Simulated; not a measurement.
# Pr2Fe2Si4, a composed functional: a self-consistent calculation at fixed positions

Program: an electronic-structure code (development build), plane waves with its own PAW datasets. The cell is strained, with displaced atoms. It was generated, and needn't be a real material.

## Input

Lengths are in Å, energies in eV and positions fractional. Keys for the starting density, mixing and convergence are left out.

```yaml
crystal:
  lattice:
    - [4.150003, 7.1e-05, 0.012538]
    - [2.074853, -8.625173, -0.010084]
    - [-0.012273, -0.007708, -4.046161]
  atoms:
    - { symbol: Pr, position: [0.137114, 0.799347, 0.739978] }
    - { symbol: Pr, position: [0.863472, 0.215194, 0.207744] }
    - { symbol: Fe, position: [0.7631, 0.495733, 0.747361] }
    - { symbol: Fe, position: [0.223578, 0.487521, 0.269409] }
    - { symbol: Si, position: [0.459902, 0.094322, 0.770136] }
    - { symbol: Si, position: [0.540036, 0.942107, 0.311977] }
    - { symbol: Si, position: [0.288633, 0.366273, 0.72021] }
    - { symbol: Si, position: [0.700474, 0.650242, 0.259335] }
kpoints:
  mp_grid: { grid: [5, 2, 5], shift: [0.5, 0.5, 0.0] }
magnetization:
  spin_polarized: false
scf:
  occupations: { method: fermi_dirac }
  lower_state_search: standard
hamiltonian:
  pseudopotentials: { kind: paw }
  xc: { exchange: r2scan, correlation: pbe }
basis:
  ecutwfc: 500
```

## Result

- Free energy: -25422.8870 eV per cell, -3177.8609 eV per atom (its zero depends on the PAW datasets)
- Energy extrapolated to zero smearing: -25422.5618 eV per cell
- Valence electrons: 74
- k-points at the start of the run: 25
- Spin: not polarised

Electrons near each atom are the smooth valence density's integral over a sphere (radii in Å: Pr 1.40, Fe 1.40, Si 1.40). The spheres may overlap, only waves up to 11 Å⁻¹ are summed, and the values aren't ionic charges.

| Atom | Electrons |
|---|---|
| Pr 1 | 10.37 |
| Pr 2 | 10.44 |
| Fe 3 | 15.89 |
| Fe 4 | 15.98 |
| Si 5 | 3.63 |
| Si 6 | 3.55 |
| Si 7 | 4.02 |
| Si 8 | 3.55 |

Long-wave Fourier components of the smooth valence density, as its integral over the cell times exp(-iG·r), in electrons:

| h k l | d, Å | Re | Im |
|---|---|---|---|
| 0 1 0 | 8.625 | -22.8 | -2.38 |
| 0 2 0 | 4.313 | 14.1 | 3.69 |
| 0 0 1 | 4.046 | -1.33 | 0.47 |
| 1 0 0 | 4.035 | 8.56 | 0.07 |
| 1 1 0 | 4.035 | 4.01 | -0.55 |
| 0 1 1 | 3.668 | -8.06 | -2.04 |
| 0 1 -1 | 3.658 | 11.8 | -2.74 |
| 1 -1 0 | 3.365 | -9.16 | -0.29 |
| 1 2 0 | 3.365 | 2.80 | 1.16 |
| 0 2 1 | 2.956 | -7.36 | -1.23 |
| 0 2 -1 | 2.945 | 1.66 | -2.02 |
| 0 3 0 | 2.875 | -27.2 | -2.91 |
| 1 0 -1 | 2.867 | 12.9 | 3.32 |
| 1 1 -1 | 2.864 | -14.0 | -4.38 |

This state isn't known to be the ground state.
